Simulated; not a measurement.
# Pb3Li8, PBE: a self-consistent calculation at fixed positions

Program: an electronic-structure code (development build), plane waves with its own PAW datasets. The cell is strained, with displaced atoms. It was generated, and needn't be a real material.

## Input

Lengths are in Å, energies in eV and positions fractional. Keys for the starting density, mixing and convergence are left out.

```yaml
crystal:
  lattice:
    - [4.71098, -0.021462, -0.030899]
    - [-2.374077, 4.090108, 0.026719]
    - [-2.431078, 1.399748, 10.656676]
  atoms:
    - { symbol: Pb, position: [0.947527, 0.979517, 0.986724] }
    - { symbol: Li, position: [0.217283, 0.737741, 0.812908] }
    - { symbol: Li, position: [0.765644, 0.305721, 0.188665] }
    - { symbol: Li, position: [0.368127, 0.602267, 0.084923] }
    - { symbol: Li, position: [0.614242, 0.372722, 0.894088] }
    - { symbol: Li, position: [0.11994, 0.956173, 0.267133] }
    - { symbol: Li, position: [0.943056, 0.090994, 0.716963] }
    - { symbol: Pb, position: [0.466942, 0.543685, 0.354327] }
    - { symbol: Pb, position: [0.493125, 0.443988, 0.648633] }
    - { symbol: Li, position: [0.16739, 0.773333, 0.559236] }
    - { symbol: Li, position: [0.764305, 0.172121, 0.431478] }
kpoints:
  mp_grid: { grid: [5, 5, 2], shift: [0.5, 0.0, 0.5] }
magnetization:
  spin_polarized: false
scf:
  occupations: { method: fermi_dirac, width: 0.0933 }
  lower_state_search: "off"
hamiltonian:
  pseudopotentials: { kind: paw }
  xc: pbe
basis:
  ecutwfc: 420
```

## Result

- Free energy: -37359.5536 eV per cell, -3396.3231 eV per atom (its zero depends on the PAW datasets)
- Energy extrapolated to zero smearing: -37359.5122 eV per cell
- Valence electrons: 66
- k-points at the start of the run: 25
- Spin: not polarised

Electrons near each atom are the smooth valence density's integral over a sphere (radii in Å: Pb 1.40, Li 1.40). The spheres may overlap, only waves up to 11 Å⁻¹ are summed, and the values aren't ionic charges.

| Atom | Electrons |
|---|---|
| Pb 1 | 12.12 |
| Li 2 | 2.60 |
| Li 3 | 2.55 |
| Li 4 | 2.70 |
| Li 5 | 2.78 |
| Li 6 | 2.73 |
| Li 7 | 2.87 |
| Pb 8 | 12.14 |
| Pb 9 | 12.18 |
| Li 10 | 2.68 |
| Li 11 | 2.71 |

Long-wave Fourier components of the smooth valence density, as its integral over the cell times exp(-iG·r), in electrons:

| h k l | d, Å | Re | Im |
|---|---|---|---|
| 0 0 1 | 10.637 | -2.01 | 1.36 |
| 0 0 2 | 5.318 | 1.95 | 2.01 |
| 1 -1 -1 | 4.069 | -5.12 | -0.84 |
| 0 1 0 | 4.043 | -7.67 | 0.04 |
| 1 0 0 | 4.027 | -7.47 | 0.13 |
| 0 1 1 | 3.957 | 18.1 | 2.23 |
| 1 -1 0 | 3.954 | 22.0 | 2.34 |
| 1 0 -1 | 3.946 | 16.3 | 2.90 |
| 1 -1 -2 | 3.664 | 6.64 | 2.23 |
| 0 1 -1 | 3.624 | 12.1 | 0.69 |
| 1 0 1 | 3.608 | 15.3 | 4.89 |
| 0 0 3 | 3.546 | 20.8 | 1.73 |
| 0 1 2 | 3.446 | 6.34 | 4.10 |
| 1 0 -2 | 3.441 | 9.94 | 3.29 |

This state isn't known to be the ground state.
